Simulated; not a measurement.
# Cr8, r2SCAN +U: a self-consistent calculation at fixed positions

Program: an electronic-structure code (development build), plane waves with its own PAW datasets. The cell is strained, with displaced atoms. It was generated, and needn't be a real material.

## Input

Lengths are in Å, energies in eV and positions fractional. Keys for the starting density, mixing and convergence are left out.

```yaml
crystal:
  lattice:
    - [-0.13896, 3.662916, 3.713715]
    - [3.569931, -0.138529, 3.713285]
    - [3.561794, -0.147528, -3.705147]
  atoms:
    - { symbol: Cr, position: [0.012643, 0.962259, 0.983167], spin: 3.0 }
    - { symbol: Cr, position: [0.045778, 0.497304, 0.046526], spin: 3.0 }
    - { symbol: Cr, position: [0.53491, 0.034724, 0.011521], spin: 3.0 }
    - { symbol: Cr, position: [0.006719, 0.979161, 0.476154], spin: 3.0 }
    - { symbol: Cr, position: [0.468617, 0.504254, 0.986681], spin: 3.0 }
    - { symbol: Cr, position: [0.993527, 0.534173, 0.47458], spin: 3.0 }
    - { symbol: Cr, position: [0.472151, 0.978753, 0.486089], spin: 3.0 }
    - { symbol: Cr, position: [0.501687, 0.540916, 0.558247], spin: 3.0 }
kpoints:
  mp_grid: { grid: [5, 4, 5], shift: [0.0, 0.0, 0.0] }
magnetization:
  spin_polarized: true
scf:
  occupations: { method: fermi_dirac }
hamiltonian:
  pseudopotentials: { kind: paw }
  xc: r2scan
  hubbard:
    projectors: all-electron-ortho-atomic
    sites: [{ species: Cr, l: d, u_eff: 2.68 }]
basis:
  ecutwfc: 500
```

## Result

- Free energy: -27041.1135 eV per cell, -3380.1392 eV per atom (its zero depends on the PAW datasets)
- Energy extrapolated to zero smearing: -27041.0649 eV per cell
- Valence electrons: 112
- k-points at the start of the run: 51
- Spin: collinear
- Total spin moment of the cell: about 0.1 μB

Electrons near each atom are the smooth valence density's integral over a sphere (radii in Å: Cr 1.40). The spheres may overlap, only waves up to 11 Å⁻¹ are summed, and the values aren't ionic charges. The spin moments are the program's own, from other spheres that don't overlap.

| Atom | Electrons | Spin moment, μB |
|---|---|---|
| Cr 1 | 13.92 | 3.33 |
| Cr 2 | 13.94 | -3.31 |
| Cr 3 | 14.02 | 3.13 |
| Cr 4 | 14.13 | -3.09 |
| Cr 5 | 14.05 | -3.19 |
| Cr 6 | 13.95 | 3.30 |
| Cr 7 | 13.96 | -3.19 |
| Cr 8 | 14.08 | 3.14 |

Long-wave Fourier components of the smooth valence density, as its integral over the cell times exp(-iG·r), in electrons:

| h k l | d, Å | Re | Im |
|---|---|---|---|
| 1 0 -1 | 4.318 | -0.48 | 6.85 |
| 0 1 0 | 4.317 | -0.15 | 8.71 |
| 1 1 0 | 4.098 | 1.42 | 7.98 |
| 0 0 1 | 4.085 | 0.44 | -2.34 |
| 1 1 -1 | 3.709 | -0.13 | 3.53 |
| 1 0 0 | 3.650 | 0.14 | -5.39 |
| 0 1 1 | 3.558 | -1.99 | -9.20 |
| 1 -1 -1 | 2.655 | 1.17 | -4.76 |
| 2 1 -1 | 2.605 | -0.47 | -9.28 |
| 0 1 -1 | 2.598 | -0.33 | -4.20 |
| 1 2 0 | 2.571 | 2.04 | 4.38 |
| 1 0 -2 | 2.564 | 0.58 | -10.3 |
| 1 1 1 | 2.452 | 2.92 | 18.4 |
| 2 0 -1 | 2.250 | -0.47 | -6.63 |

A later search on this cell and these settings reached a state 1.7 meV per atom lower, so the state above isn't the ground state.
